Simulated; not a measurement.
# Al4O4Cl4, PBE: a self-consistent calculation at fixed positions

Program: an electronic-structure code (development build), plane waves with its own PAW datasets. The cell is a slab in vacuum. It was generated, and needn't be a real material.

## Input

Lengths are in Å, energies in eV and positions fractional. Keys for the starting density, mixing and convergence are left out.

```yaml
crystal:
  lattice:
    - [3.730648, 0.0, 0.0]
    - [0.184662, -3.572263, 0.0]
    - [0.0, 0.0, 23.968116]
  atoms:
    - { symbol: Al, position: [0.519181, 0.025643, 0.187523] }
    - { symbol: Al, position: [0.585208, 0.045999, 0.518663] }
    - { symbol: Al, position: [0.029298, 0.506662, 0.146057] }
    - { symbol: Al, position: [0.044141, 0.547454, 0.477487] }
    - { symbol: O, position: [0.002909, 0.014969, 0.150351] }
    - { symbol: O, position: [0.075333, 0.074787, 0.480192] }
    - { symbol: O, position: [0.514843, 0.52455, 0.185436] }
    - { symbol: O, position: [0.553258, 0.527453, 0.516378] }
    - { symbol: Cl, position: [0.021129, 0.032145, 0.262985] }
    - { symbol: Cl, position: [0.068991, 0.078696, 0.601356] }
    - { symbol: Cl, position: [0.493516, 0.484401, 0.064467] }
    - { symbol: Cl, position: [0.53976, 0.551794, 0.399912] }
kpoints:
  mp_grid: { grid: [5, 5, 1], shift: [0.0, 0.0, 0.0] }
magnetization:
  spin_polarized: false
scf:
  occupations: { method: fermi_dirac }
  lower_state_search: "off"
hamiltonian:
  pseudopotentials: { kind: paw }
  xc: pbe
basis:
  ecutwfc: 420
```

## Result

- Free energy: -8750.2855 eV per cell, -729.1905 eV per atom (its zero depends on the PAW datasets)
- Energy extrapolated to zero smearing: -8750.2855 eV per cell
- Valence electrons: 64
- k-points at the start of the run: 13
- Spin: not polarised

Electrons near each atom are the smooth valence density's integral over a sphere (radii in Å: Al 1.40, O 0.95, Cl 1.28). The spheres may overlap, only waves up to 11 Å⁻¹ are summed, and the values aren't ionic charges.

| Atom | Electrons |
|---|---|
| Al 1 | 3.23 |
| Al 2 | 3.17 |
| Al 3 | 3.12 |
| Al 4 | 3.26 |
| O 5 | 5.88 |
| O 6 | 5.88 |
| O 7 | 5.87 |
| O 8 | 5.87 |
| Cl 9 | 6.20 |
| Cl 10 | 6.14 |
| Cl 11 | 6.15 |
| Cl 12 | 6.17 |

Long-wave Fourier components of the smooth valence density, as the integral over the cell of the density times exp(-iG·r), in electrons:

| h k l | d, Å | Re | Im |
|---|---|---|---|
| 0 0 1 | 23.968 | -14.2 | -25.1 |
| 0 0 2 | 11.984 | 10.1 | -17.6 |
| 0 0 3 | 7.989 | -21.9 | -0.06 |
| 0 0 4 | 5.992 | 2.38 | 4.45 |
| 0 0 5 | 4.794 | 1.07 | -1.05 |
| 0 0 6 | 3.995 | 3.12 | -0.47 |
| 1 0 0 | 3.726 | -0.48 | -1.70 |
| 1 0 1 | 3.682 | -2.00 | 2.69 |
| 1 0 -1 | 3.682 | -3.76 | -0.72 |
| 0 1 0 | 3.572 | -0.79 | -3.18 |
| 1 0 2 | 3.558 | -7.02 | -3.34 |
| 1 0 -2 | 3.558 | -3.83 | 2.34 |
| 0 1 1 | 3.533 | -1.78 | 3.24 |
| 0 1 -1 | 3.533 | -3.53 | -0.01 |

This state isn't known to be the ground state.
